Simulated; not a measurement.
# MnO2H2, PBE +U: a self-consistent calculation at fixed positions

Program: an electronic-structure code (development build), plane waves with its own PAW datasets. The cell is a known structure type with other elements put in, then strained and with its atoms displaced. It was generated, and needn't be a real material.

## Input

Lengths are in Å, energies in eV and positions fractional. Keys for the starting density, mixing and convergence are left out.

```yaml
crystal:
  lattice:
    - [1.468869, 2.638724, 0.042088]
    - [-1.598819, 2.713751, 0.034375]
    - [0.0117, 0.066964, 4.732046]
  atoms:
    - { symbol: Mn, position: [0.949044, 0.989564, 0.990664] }
    - { symbol: O, position: [0.332245, 0.338624, 0.236028] }
    - { symbol: O, position: [0.702631, 0.62821, 0.777815] }
    - { symbol: H, position: [0.330022, 0.304858, 0.441827] }
    - { symbol: H, position: [0.674698, 0.67181, 0.577203] }
kpoints:
  mp_grid: { grid: [7, 7, 4], shift: [0.0, 0.5, 0.0] }
magnetization:
  spin_polarized: true
  magnetic_field: -27.26
scf:
  occupations: { method: cold, width: 0.012 }
hamiltonian:
  pseudopotentials: { kind: paw }
  xc: pbe
  hubbard:
    projectors: all-electron-ortho-atomic
    sites: [{ species: Mn, l: d, u_eff: 1.44 }]
basis:
  ecutwfc: 420
```

## Result

- Free energy: -5064.9970 eV per cell, -1012.9994 eV per atom (its zero depends on the PAW datasets)
- Energy extrapolated to zero smearing: -5064.9970 eV per cell
- Valence electrons: 29
- k-points at the start of the run: 99
- Spin: collinear
- Total spin moment of the cell: about -5.0 μB

Electrons near each atom are the smooth valence density's integral over a sphere (radii in Å: Mn 1.40, O 0.95, H 0.66). The spheres may overlap, only waves up to 11 Å⁻¹ are summed, and the values aren't ionic charges. The spin moments are the program's own, from other spheres that don't overlap.

| Atom | Electrons | Spin moment, μB |
|---|---|---|
| Mn 1 | 14.74 | -3.92 |
| O 2 | 5.90 | -0.05 |
| O 3 | 5.96 | -0.05 |
| H 4 | 1.04 | -0.01 |
| H 5 | 1.09 | -0.01 |

Eigenvalues of the Hubbard occupation matrices (spin up; spin down):

- Mn 1 3d: 0.02 0.04 0.05 0.12 0.12; 0.98 0.98 0.99 1.00 1.00

Long-wave Fourier components of the smooth valence density, as its integral over the cell times exp(-iG·r), in electrons:

| h k l | d, Å | Re | Im |
|---|---|---|---|
| 0 0 1 | 4.731 | 12.7 | 0.72 |
| 0 1 0 | 2.717 | 4.21 | 0.08 |
| 1 1 0 | 2.673 | 4.38 | 3.61 |
| 1 0 0 | 2.605 | 5.40 | 3.35 |
| 0 1 1 | 2.365 | 2.35 | 0.70 |
| 0 0 2 | 2.365 | 1.96 | 1.62 |
| 1 1 1 | 2.356 | 14.7 | 3.49 |
| 0 1 -1 | 2.347 | 14.6 | 0.92 |
| 1 0 1 | 2.300 | 1.18 | 4.26 |
| 1 1 -1 | 2.299 | 1.61 | 2.55 |
| 1 0 -1 | 2.264 | 15.0 | 1.83 |
| 1 1 2 | 1.797 | 8.98 | 3.02 |
| 0 1 2 | 1.792 | 8.97 | 1.25 |
| 0 1 -2 | 1.776 | 10.2 | 0.30 |

This state isn't known to be the ground state.
